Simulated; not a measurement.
# Bi2O6K2, Hartree-Fock: a self-consistent calculation at fixed positions

Program: an electronic-structure code (development build), plane waves with its own PAW datasets. The cell is a known structure type with other elements put in, at an estimated volume. It was generated, and needn't be a real material.

## Input

Lengths are in Å, energies in eV and positions fractional. Keys for the starting density, mixing and convergence are left out.

```yaml
crystal:
  lattice:
    - [3.000298, 5.196662, 0.0]
    - [-3.000298, 5.196662, 0.0]
    - [0.0, -3.464441, 5.744575]
  atoms:
    - { symbol: Bi, position: [0.3428, 0.3428, 0.0284] }
    - { symbol: Bi, position: [0.6572, 0.6572, 0.9716] }
    - { symbol: O, position: [0.5368, 0.943, 0.7767] }
    - { symbol: O, position: [0.2969, 0.5368, 0.7767] }
    - { symbol: O, position: [0.943, 0.2969, 0.7767] }
    - { symbol: O, position: [0.4632, 0.057, 0.2233] }
    - { symbol: O, position: [0.7031, 0.4632, 0.2233] }
    - { symbol: O, position: [0.057, 0.7031, 0.2233] }
    - { symbol: K, position: [0.1446, 0.1446, 0.4338] }
    - { symbol: K, position: [0.8554, 0.8554, 0.5662] }
kpoints:
  mp_grid: { grid: [2, 2, 2], shift: [0, 0, 0] }
magnetization:
  spin_polarized: false
scf:
  occupations: { method: fermi_dirac }
hamiltonian:
  pseudopotentials: { kind: paw }
  xc: hf
basis:
  ecutwfc: 420
```

## Result

The hybrid ran on the mesh above. Its free energy and density were then corrected to a 4×4×3 mesh, by adding the change that a PBE run showed between the two meshes.

- Free energy: -30910.2355 eV per cell, -3091.0236 eV per atom (its zero depends on the PAW datasets)
- Valence electrons: 84
- k-points at the start of the run: 4
- Spin: not polarised

Electrons near each atom are the smooth valence density's integral over a sphere (radii in Å: Bi 1.40, O 0.95, K 1.40). The spheres may overlap, only waves up to 11 Å⁻¹ are summed, and the values aren't ionic charges.

| Atom | Electrons |
|---|---|
| Bi 1 | 12.38 |
| Bi 2 | 12.38 |
| O 3 | 5.62 |
| O 4 | 5.62 |
| O 5 | 5.62 |
| O 6 | 5.62 |
| O 7 | 5.62 |
| O 8 | 5.62 |
| K 9 | 7.90 |
| K 10 | 7.90 |

Long-wave Fourier components of the smooth valence density, as the integral over the cell of the density times exp(-iG·r), in electrons:

| h k l | d, Å | Re | Im |
|---|---|---|---|
| 0 0 1 | 5.745 | 15.4 | 0.00 |
| 0 1 0 | 4.975 | -7.19 | 0.00 |
| 1 1 -1 | 4.975 | -7.19 | 0.00 |
| 1 0 0 | 4.975 | -7.19 | 0.00 |
| 0 1 -1 | 4.450 | -16.0 | 0.00 |
| 1 1 0 | 4.450 | -16.0 | 0.00 |
| 1 0 -1 | 4.450 | -16.0 | 0.00 |
| 0 1 1 | 3.317 | -18.3 | 0.00 |
| 1 1 -2 | 3.317 | -18.3 | 0.00 |
| 1 0 1 | 3.317 | -18.3 | 0.00 |
| 1 2 -1 | 3.000 | 12.9 | 0.00 |
| 1 -1 0 | 3.000 | 12.9 | 0.00 |
| 2 1 -1 | 3.000 | 12.9 | 0.00 |
| 0 1 -2 | 2.872 | -3.34 | 0.00 |

This state isn't known to be the ground state.
